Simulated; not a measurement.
# LuZn, PBE: a self-consistent calculation at fixed positions

Program: an electronic-structure code (development build), plane waves with its own PAW datasets. The cell matches entry 1523860 of the Crystallography Open Database, at 1.043 times its volume per atom.

## Input

Lengths are in Å, energies in eV and positions fractional. Keys for the starting density, mixing and convergence are left out.

```yaml
crystal:
  lattice:
    - [3.539933, 0.0, 0.0]
    - [0.0, 3.539933, 0.0]
    - [0.0, 0.0, 3.539933]
  atoms:
    - { symbol: Lu, position: [0.0, 0.0, 0.0] }
    - { symbol: Zn, position: [0.5, 0.5, 0.5] }
kpoints:
  mp_grid: { grid: [5, 5, 5], shift: [0.5, 0.5, 0.5] }
magnetization:
  spin_polarized: false
scf:
  occupations: { method: fermi_dirac }
  lower_state_search: "off"
hamiltonian:
  pseudopotentials: { kind: paw }
  xc: pbe
basis:
  ecutwfc: 420
```

## Result

- Free energy: -18052.1469 eV per cell, -9026.0734 eV per atom (its zero depends on the PAW datasets)
- Energy extrapolated to zero smearing: -18052.1195 eV per cell
- Valence electrons: 37
- k-points at the start of the run: 10
- Spin: not polarised

Electrons near each atom are the smooth valence density's integral over a sphere (radii in Å: Lu 1.40, Zn 1.40). The spheres may overlap, only waves up to 11 Å⁻¹ are summed, and the values aren't ionic charges.

| Atom | Electrons |
|---|---|
| Lu 1 | 22.87 |
| Zn 2 | 11.31 |

Long-wave Fourier components of the smooth valence density, as its integral over the cell times exp(-iG·r), in electrons:

| h k l | d, Å | Re | Im |
|---|---|---|---|
| 0 0 1 | 3.540 | 9.47 | 0.00 |
| 0 1 0 | 3.540 | 9.47 | 0.00 |
| 1 0 0 | 3.540 | 9.47 | 0.00 |
| 0 1 1 | 2.503 | 22.7 | 0.00 |
| 0 1 -1 | 2.503 | 22.7 | 0.00 |
| 1 0 1 | 2.503 | 22.7 | 0.00 |
| 1 0 -1 | 2.503 | 22.7 | 0.00 |
| 1 1 0 | 2.503 | 22.7 | 0.00 |
| 1 -1 0 | 2.503 | 22.7 | 0.00 |
| 1 1 1 | 2.044 | 6.51 | 0.00 |
| 1 1 -1 | 2.044 | 6.51 | 0.00 |
| 1 -1 1 | 2.044 | 6.51 | 0.00 |
| 1 -1 -1 | 2.044 | 6.51 | 0.00 |
| 0 0 2 | 1.770 | 16.6 | 0.00 |

This state isn't known to be the ground state.
